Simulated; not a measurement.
# LiZnP, PBE: a self-consistent calculation at fixed positions

Program: an electronic-structure code (development build), plane waves with its own PAW datasets. The cell is a slab in vacuum. It was generated, and needn't be a real material.

## Input

Lengths are in Å, energies in eV and positions fractional. Keys for the starting density, mixing and convergence are left out.

```yaml
crystal:
  lattice:
    - [4.05504, 0.0, 0.0]
    - [2.128901, 3.478375, 0.0]
    - [0.0, 0.0, 17.08407171]
  atoms:
    - { symbol: Li, position: [0.808318, 0.887844, 0.44891749] }
    - { symbol: Zn, position: [0.599434, 0.467403, 0.55108251] }
    - { symbol: P, position: [0.205945, 0.12686, 0.50568201] }
kpoints:
  mp_grid: { grid: [5, 5, 1], shift: [0.0, 0.0, 0.0] }
magnetization:
  spin_polarized: false
scf:
  occupations: { method: fermi_dirac }
hamiltonian:
  pseudopotentials: { kind: paw }
  xc: pbe
basis:
  ecutwfc: 420
efield:
  axis: 3
  dipole_correction: true
```

## Result

- Free energy: -4279.8400 eV per cell, -1426.6133 eV per atom (its zero depends on the PAW datasets)
- Energy extrapolated to zero smearing: -4279.8390 eV per cell
- Valence electrons: 20
- k-points at the start of the run: 13
- Spin: not polarised

Electrons near each atom are the smooth valence density's integral over a sphere (radii in Å: Li 1.40, Zn 1.40, P 1.39). The spheres may overlap, only waves up to 11 Å⁻¹ are summed, and the values aren't ionic charges.

| Atom | Electrons |
|---|---|
| Li 1 | 2.75 |
| Zn 2 | 11.24 |
| P 3 | 4.58 |

Long-wave Fourier components of the smooth valence density, as its integral over the cell times exp(-iG·r), in electrons:

| h k l | d, Å | Re | Im |
|---|---|---|---|
| 0 0 1 | 17.084 | -18.9 | 3.01 |
| 0 0 2 | 8.542 | 15.8 | -5.51 |
| 0 0 3 | 5.695 | -11.5 | 7.12 |
| 0 0 4 | 4.271 | 6.65 | -7.72 |
| 1 1 0 | 3.547 | 6.39 | -4.07 |
| 0 1 0 | 3.478 | -5.57 | -2.34 |
| 1 1 1 | 3.473 | -4.22 | 6.58 |
| 1 1 -1 | 3.473 | -7.75 | 1.16 |
| 1 0 0 | 3.459 | -5.91 | 4.69 |
| 0 0 5 | 3.417 | -2.02 | 7.37 |
| 0 1 1 | 3.408 | 6.19 | -0.88 |
| 0 1 -1 | 3.408 | 4.22 | 5.36 |
| 1 0 1 | 3.390 | 4.53 | -6.80 |
| 1 0 -1 | 3.390 | 6.57 | -1.95 |

This state isn't known to be the ground state.
